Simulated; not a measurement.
# Hg2Lu2, a composed functional: a self-consistent calculation at fixed positions

Program: an electronic-structure code (development build), plane waves with its own PAW datasets. The cell is strained, with displaced atoms. It was generated, and needn't be a real material.

## Input

Lengths are in Å, energies in eV and positions fractional. Keys for the starting density, mixing and convergence are left out.

```yaml
crystal:
  lattice:
    - [7.037823, 0.082451, -0.096897]
    - [0.041226, 3.462896, -0.02759]
    - [-0.048449, -0.02759, 3.511433]
  atoms:
    - { symbol: Hg, position: [0.003432, 0.98721, 0.973227] }
    - { symbol: Hg, position: [0.499451, 0.998622, 0.991504] }
    - { symbol: Lu, position: [0.27744, 0.449178, 0.546658] }
    - { symbol: Lu, position: [0.756315, 0.484792, 0.49641] }
kpoints:
  mp_grid: { grid: [3, 5, 5], shift: [0.5, 0.5, 0.0] }
magnetization:
  spin_polarized: false
scf:
  occupations: { method: fermi_dirac }
  lower_state_search: "off"
hamiltonian:
  pseudopotentials: { kind: paw }
  xc: { exchange: { b88: 0.14, pbe: 0.86 }, correlation: pbe }
basis:
  ecutwfc: 420
```

## Result

- Free energy: -57114.2704 eV per cell, -14278.5676 eV per atom (its zero depends on the PAW datasets)
- Energy extrapolated to zero smearing: -57114.2211 eV per cell
- Valence electrons: 90
- k-points at the start of the run: 38
- Spin: not polarised

Electrons near each atom are the smooth valence density's integral over a sphere (radii in Å: Hg 1.40, Lu 1.40). The spheres may overlap, only waves up to 11 Å⁻¹ are summed, and the values aren't ionic charges.

| Atom | Electrons |
|---|---|
| Hg 1 | 18.79 |
| Hg 2 | 18.90 |
| Lu 3 | 22.99 |
| Lu 4 | 22.93 |

Long-wave Fourier components of the smooth valence density, as its integral over the cell times exp(-iG·r), in electrons:

| h k l | d, Å | Re | Im |
|---|---|---|---|
| 1 0 0 | 7.034 | -3.03 | -0.14 |
| 2 0 0 | 3.517 | -8.04 | 7.32 |
| 0 0 1 | 3.510 | -8.59 | 8.12 |
| 0 1 0 | 3.462 | -8.21 | -6.37 |
| 1 0 -1 | 3.176 | -3.45 | -1.91 |
| 1 1 0 | 3.135 | -1.62 | 0.46 |
| 1 0 1 | 3.107 | 7.47 | -0.71 |
| 1 -1 0 | 3.078 | 5.82 | -3.15 |
| 2 0 -1 | 2.519 | 51.2 | -5.04 |
| 2 1 0 | 2.497 | 51.2 | 0.41 |
| 0 1 -1 | 2.484 | 48.1 | 8.41 |
| 2 0 1 | 2.451 | 47.2 | -7.87 |
| 0 1 1 | 2.446 | 49.8 | 5.29 |
| 2 -1 0 | 2.439 | 46.6 | -13.0 |

This state isn't known to be the ground state.
